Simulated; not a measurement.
# SnAu2Tb, a composed functional: a self-consistent calculation at fixed positions

Program: an electronic-structure code (development build), plane waves with its own PAW datasets. The cell is a known structure type with other elements put in, then strained and with its atoms displaced. It was generated, and needn't be a real material.

## Input

Lengths are in Å, energies in eV and positions fractional. Keys for the starting density, mixing and convergence are left out.

```yaml
crystal:
  lattice:
    - [-0.030441, 3.560115, 3.227285]
    - [3.414183, -0.009907, 3.206751]
    - [3.545533, 3.670932, -0.141258]
  atoms:
    - { symbol: Sn, position: [0.028647, 0.999575, 0.001455] }
    - { symbol: Au, position: [0.248747, 0.221508, 0.269415] }
    - { symbol: Au, position: [0.701801, 0.777303, 0.742268] }
    - { symbol: Tb, position: [0.505545, 0.526178, 0.48394] }
kpoints:
  mp_grid: { grid: [5, 5, 4], shift: [0.5, 0.0, 0.0] }
magnetization:
  spin_polarized: false
scf:
  occupations: { method: methfessel_paxton, width: 0.0303 }
hamiltonian:
  pseudopotentials: { kind: paw }
  xc: { exchange: r2scan, correlation: pbesol }
basis:
  ecutwfc: 500
```

## Result

- Free energy: -42367.7229 eV per cell, -10591.9307 eV per atom (its zero depends on the PAW datasets)
- Energy extrapolated to zero smearing: -42367.7230 eV per cell
- Valence electrons: 71
- k-points at the start of the run: 51
- Spin: not polarised

Electrons near each atom are the smooth valence density's integral over a sphere (radii in Å: Sn 1.40, Au 1.40, Tb 1.40). The spheres may overlap, only waves up to 11 Å⁻¹ are summed, and the values aren't ionic charges.

| Atom | Electrons |
|---|---|
| Sn 1 | 12.30 |
| Au 2 | 17.99 |
| Au 3 | 18.00 |
| Tb 4 | 16.89 |

Long-wave Fourier components of the smooth valence density, as its integral over the cell times exp(-iG·r), in electrons:

| h k l | d, Å | Re | Im |
|---|---|---|---|
| 0 0 1 | 4.144 | -6.36 | -1.44 |
| 1 0 0 | 3.976 | -8.18 | -1.94 |
| 0 1 0 | 3.938 | 1.32 | 2.31 |
| 1 1 1 | 3.916 | -2.32 | -0.26 |
| 1 0 1 | 3.618 | -3.79 | -4.03 |
| 0 1 1 | 3.491 | -4.35 | -0.01 |
| 1 1 0 | 3.284 | -4.32 | -8.05 |
| 1 1 2 | 2.547 | 36.5 | 0.39 |
| 1 -1 0 | 2.479 | 34.4 | 2.81 |
| 0 1 -1 | 2.474 | 34.7 | -1.71 |
| 1 0 -1 | 2.450 | 34.8 | 1.21 |
| 2 1 1 | 2.391 | 32.8 | 1.43 |
| 1 2 1 | 2.338 | 32.6 | -1.26 |
| 1 0 2 | 2.203 | 2.43 | -2.17 |

This state isn't known to be the ground state.
